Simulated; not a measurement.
# Ca3Al7Ag2, PBE: a self-consistent calculation at fixed positions

Program: an electronic-structure code (development build), plane waves with its own PAW datasets. The cell is strained, with displaced atoms. It was generated, and needn't be a real material.

## Input

Lengths are in Å, energies in eV and positions fractional. Keys for the starting density, mixing and convergence are left out.

```yaml
crystal:
  lattice:
    - [2.864744, 4.968751, -0.056117]
    - [-2.610207, 4.821794, 0.022302]
    - [-0.209574, -3.294568, 8.682014]
  atoms:
    - { symbol: Ca, position: [0.122453, 0.12958, 0.42937] }
    - { symbol: Ca, position: [0.822365, 0.868779, 0.566697] }
    - { symbol: Al, position: [0.562783, 0.601963, 0.262922] }
    - { symbol: Al, position: [0.096496, 0.556652, 0.251185] }
    - { symbol: Al, position: [0.563247, 0.123843, 0.260433] }
    - { symbol: Al, position: [0.854421, 0.496046, 0.722428] }
    - { symbol: Al, position: [0.487311, 0.402072, 0.711682] }
    - { symbol: Al, position: [0.431804, 0.892192, 0.769797] }
    - { symbol: Al, position: [0.550897, 0.473569, 0.473475] }
    - { symbol: Ca, position: [0.932728, 0.013521, 0.97077] }
    - { symbol: Ag, position: [0.396373, 0.320221, 0.010981] }
    - { symbol: Ag, position: [0.665343, 0.698786, 0.007549] }
kpoints:
  mp_grid: { grid: [4, 4, 2], shift: [0.5, 0.0, 0.5] }
magnetization:
  spin_polarized: false
scf:
  occupations: { method: fermi_dirac }
  lower_state_search: "off"
hamiltonian:
  pseudopotentials: { kind: paw }
  xc: pbe
basis:
  ecutwfc: 420
```

## Result

- Free energy: -24393.1797 eV per cell, -2032.7650 eV per atom (its zero depends on the PAW datasets)
- Energy extrapolated to zero smearing: -24393.0963 eV per cell
- Valence electrons: 89
- k-points at the start of the run: 16
- Spin: not polarised

Electrons near each atom are the smooth valence density's integral over a sphere (radii in Å: Ca 1.40, Al 1.40, Ag 1.40). The spheres may overlap, only waves up to 11 Å⁻¹ are summed, and the values aren't ionic charges.

| Atom | Electrons |
|---|---|
| Ca 1 | 8.60 |
| Ca 2 | 8.68 |
| Al 3 | 2.33 |
| Al 4 | 2.16 |
| Al 5 | 2.42 |
| Al 6 | 2.40 |
| Al 7 | 2.29 |
| Al 8 | 2.38 |
| Al 9 | 2.63 |
| Ca 10 | 8.50 |
| Ag 11 | 18.22 |
| Ag 12 | 18.25 |

Long-wave Fourier components of the smooth valence density, as its integral over the cell times exp(-iG·r), in electrons:

| h k l | d, Å | Re | Im |
|---|---|---|---|
| 0 0 1 | 8.668 | 24.7 | -1.15 |
| 1 1 -1 | 4.811 | -3.05 | 5.58 |
| 1 0 0 | 4.775 | -10.5 | 10.2 |
| 1 0 -1 | 4.615 | -14.3 | 3.34 |
| 0 1 0 | 4.613 | 1.16 | 0.25 |
| 1 1 0 | 4.568 | -9.01 | 5.01 |
| 0 1 -1 | 4.364 | -6.86 | -1.59 |
| 0 0 2 | 4.334 | 40.0 | -0.60 |
| 1 1 -2 | 3.919 | -17.0 | -0.20 |
| 1 0 1 | 3.852 | -24.0 | 5.78 |
| 0 1 1 | 3.831 | -15.1 | 2.43 |
| 1 0 -2 | 3.611 | -13.7 | 1.79 |
| 1 1 1 | 3.552 | -8.45 | 6.39 |
| 0 1 -2 | 3.438 | -4.31 | -4.17 |

This state isn't known to be the ground state.
